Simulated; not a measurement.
# F6KTl2Cr, r2SCAN: a self-consistent calculation at fixed positions

Program: an electronic-structure code (development build), plane waves with its own PAW datasets. The cell is a known structure type with other elements put in, at an estimated volume. It was generated, and needn't be a real material.

## Input

Lengths are in Å, energies in eV and positions fractional. Keys for the starting density, mixing and convergence are left out.

```yaml
crystal:
  lattice:
    - [0.0, 4.432561, 4.432561]
    - [4.432561, 0.0, 4.432561]
    - [4.432561, 4.432561, 0.0]
  atoms:
    - { symbol: F, position: [0.773, 0.227, 0.227] }
    - { symbol: F, position: [0.227, 0.773, 0.227] }
    - { symbol: F, position: [0.227, 0.773, 0.773] }
    - { symbol: F, position: [0.773, 0.227, 0.773] }
    - { symbol: F, position: [0.227, 0.227, 0.773] }
    - { symbol: F, position: [0.773, 0.773, 0.227] }
    - { symbol: K, position: [0.5, 0.5, 0.5] }
    - { symbol: Tl, position: [0.25, 0.25, 0.25] }
    - { symbol: Tl, position: [0.75, 0.75, 0.75] }
    - { symbol: Cr, position: [0.0, 0.0, 0.0] }
kpoints:
  mp_grid: { grid: [4, 4, 4], shift: [0.0, 0.0, 0.0] }
magnetization:
  spin_polarized: false
scf:
  occupations: { method: fermi_dirac }
  lower_state_search: "off"
hamiltonian:
  pseudopotentials: { kind: paw }
  xc: r2scan
basis:
  ecutwfc: 500
```

## Result

- Free energy: -32706.6887 eV per cell, -3270.6689 eV per atom (its zero depends on the PAW datasets)
- Energy extrapolated to zero smearing: -32706.4826 eV per cell
- Valence electrons: 91
- k-points at the start of the run: 8
- Spin: not polarised

Electrons near each atom are the smooth valence density's integral over a sphere (radii in Å: F 0.96, K 1.40, Tl 1.40, Cr 1.40). The spheres may overlap, only waves up to 11 Å⁻¹ are summed, and the values aren't ionic charges.

| Atom | Electrons |
|---|---|
| F 1 | 6.70 |
| F 2 | 6.70 |
| F 3 | 6.70 |
| F 4 | 6.70 |
| F 5 | 6.70 |
| F 6 | 6.70 |
| K 7 | 7.99 |
| Tl 8 | 11.07 |
| Tl 9 | 11.07 |
| Cr 10 | 13.47 |

Long-wave Fourier components of the smooth valence density, as its integral over the cell times exp(-iG·r), in electrons:

| h k l | d, Å | Re | Im |
|---|---|---|---|
| 0 0 1 | 5.118 | 10.2 | 0.00 |
| 0 1 0 | 5.118 | 10.2 | 0.00 |
| 1 0 0 | 5.118 | 10.2 | 0.00 |
| 1 1 1 | 5.118 | 10.2 | 0.00 |
| 0 1 1 | 4.433 | 12.3 | 0.00 |
| 1 0 1 | 4.433 | 12.3 | 0.00 |
| 1 1 0 | 4.433 | 12.3 | 0.00 |
| 0 1 -1 | 3.134 | 18.8 | 0.00 |
| 1 0 -1 | 3.134 | 18.8 | 0.00 |
| 1 1 2 | 3.134 | 18.8 | 0.00 |
| 1 2 1 | 3.134 | 18.8 | 0.00 |
| 1 -1 0 | 3.134 | 18.8 | 0.00 |
| 2 1 1 | 3.134 | 18.8 | 0.00 |
| 0 1 2 | 2.673 | 2.61 | 0.00 |

This state isn't known to be the ground state.
